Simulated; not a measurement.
# S, r2SCAN: a self-consistent calculation at fixed positions

Program: an electronic-structure code (development build), plane waves with its own PAW datasets. The system is an isolated atom, molecule or cluster in a periodic box.

## Input

Lengths are in Å, energies in eV and positions fractional. Keys for the starting density, mixing and convergence are left out.

```yaml
crystal:
  lattice:
    - [10.446915, 0.0, 0.0]
    - [0.0, 11.986298, 0.0]
    - [0.0, 0.0, 9.172156]
  atoms:
    - { symbol: S, position: [0.948442, 0.779779, 0.103956] }
kpoints:
  mp_grid: { grid: [1, 1, 1], shift: [0.0, 0.0, 0.0] }
magnetization:
  spin_polarized: false
scf:
  occupations: { method: cold, width: 0.1726 }
  lower_state_search: "off"
hamiltonian:
  pseudopotentials: { kind: paw }
  xc: r2scan
basis:
  ecutwfc: 500
```

## Result

- Free energy: -901.4520 eV per cell, -901.4520 eV per atom (its zero depends on the PAW datasets)
- Energy extrapolated to zero smearing: -901.4098 eV per cell
- Valence electrons: 6
- k-points at the start of the run: 1
- Spin: not polarised

Electrons near each atom are the smooth valence density's integral over a sphere (radii in Å: S 1.32). The spheres may overlap, only waves up to 11 Å⁻¹ are summed, and the values aren't ionic charges.

| Atom | Electrons |
|---|---|
| S 1 | 4.69 |

Long-wave Fourier components of the smooth valence density, as its integral over the cell times exp(-iG·r), in electrons:

| h k l | d, Å | Re | Im |
|---|---|---|---|
| 0 1 0 | 11.986 | 1.05 | 5.56 |
| 1 0 0 | 10.447 | 5.27 | 1.77 |
| 0 0 1 | 9.172 | 4.32 | -3.30 |
| 1 1 0 | 7.875 | -0.72 | 5.20 |
| 1 -1 0 | 7.875 | 2.57 | -4.58 |
| 0 1 1 | 7.284 | 3.82 | 3.43 |
| 0 1 -1 | 7.284 | -2.31 | 4.59 |
| 1 0 1 | 6.893 | 4.77 | -1.63 |
| 1 0 -1 | 6.893 | 2.82 | 4.18 |
| 0 2 0 | 5.993 | -4.44 | 1.74 |
| 1 1 1 | 5.975 | 2.35 | 4.14 |
| 1 1 -1 | 5.975 | -3.38 | 3.35 |
| 1 -1 1 | 5.975 | -0.68 | -4.72 |
| 1 -1 -1 | 5.975 | 4.38 | -1.88 |

This state isn't known to be the ground state.
